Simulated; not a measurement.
# Cu4P4S4, r2SCAN: a self-consistent calculation at fixed positions

Program: an electronic-structure code (development build), plane waves with its own PAW datasets. The cell is a known structure type with other elements put in, at an estimated volume. It was generated, and needn't be a real material.

## Input

Lengths are in Å, energies in eV and positions fractional. Keys for the starting density, mixing and convergence are left out.

```yaml
crystal:
  lattice:
    - [4.67615682, 0.0, 3.46225621]
    - [0.0, 5.61561098, 0.0]
    - [4.67615682, 0.0, -3.46225621]
  atoms:
    - { symbol: Cu, position: [0.1403, 0.0, 0.1403] }
    - { symbol: Cu, position: [0.6403, 0.0, 0.6403] }
    - { symbol: Cu, position: [0.1097, 0.5, 0.6097] }
    - { symbol: Cu, position: [0.6097, 0.5, 0.1097] }
    - { symbol: P, position: [0.0206, 0.374, 0.0206] }
    - { symbol: P, position: [0.5206, 0.374, 0.5206] }
    - { symbol: P, position: [0.2294, 0.874, 0.7294] }
    - { symbol: P, position: [0.7294, 0.874, 0.2294] }
    - { symbol: S, position: [0.227, 0.6337, 0.227] }
    - { symbol: S, position: [0.727, 0.6337, 0.727] }
    - { symbol: S, position: [0.023, 0.1337, 0.523] }
    - { symbol: S, position: [0.523, 0.1337, 0.023] }
kpoints:
  mp_grid: { grid: [3, 3, 3], shift: [0.0, 0.5, 0.0] }
magnetization:
  spin_polarized: true
scf:
  occupations: { method: fermi_dirac }
hamiltonian:
  pseudopotentials: { kind: paw }
  xc: r2scan
total_charge: -1
basis:
  ecutwfc: 500
```

## Result

- Free energy: -33172.4350 eV per cell, -2764.3696 eV per atom (its zero depends on the PAW datasets)
- Energy extrapolated to zero smearing: -33172.3227 eV per cell
- Valence electrons: 121
- k-points at the start of the run: 8
- Spin: collinear, with every site's spin moment under 0.01 μB

Electrons near each atom are the smooth valence density's integral over a sphere (radii in Å: Cu 1.40, P 1.39, S 1.32). The spheres may overlap, only waves up to 11 Å⁻¹ are summed, and the values aren't ionic charges.

| Atom | Electrons |
|---|---|
| Cu 1 | 19.25 |
| Cu 2 | 19.25 |
| Cu 3 | 19.25 |
| Cu 4 | 19.25 |
| P 5 | 4.44 |
| P 6 | 4.44 |
| P 7 | 4.44 |
| P 8 | 4.44 |
| S 9 | 5.55 |
| S 10 | 5.55 |
| S 11 | 5.55 |
| S 12 | 5.55 |

Long-wave Fourier components of the smooth valence density, as its integral over the cell times exp(-iG·r), in electrons:

| h k l | d, Å | Re | Im |
|---|---|---|---|
| 1 0 1 | 4.676 | -16.5 | 0.00 |
| 1 1 1 | 3.593 | 1.09 | -57.2 |
| 1 -1 1 | 3.593 | -1.09 | -57.2 |
| 1 1 -1 | 2.947 | 46.5 | 2.83 |
| 1 -1 -1 | 2.947 | 46.5 | -2.83 |
| 0 2 0 | 2.808 | 55.4 | -3.37 |
| 0 0 2 | 2.783 | 0.00 | -59.2 |
| 2 0 0 | 2.783 | 0.00 | -59.2 |
| 0 1 2 | 2.493 | -8.25 | -7.77 |
| 0 1 -2 | 2.493 | -8.25 | -7.77 |
| 2 1 0 | 2.493 | -8.25 | -7.77 |
| 2 -1 0 | 2.493 | -8.25 | 7.77 |
| 1 2 1 | 2.407 | -9.21 | 9.75 |
| 1 -2 1 | 2.407 | -9.21 | -9.75 |

This state isn't known to be the ground state.
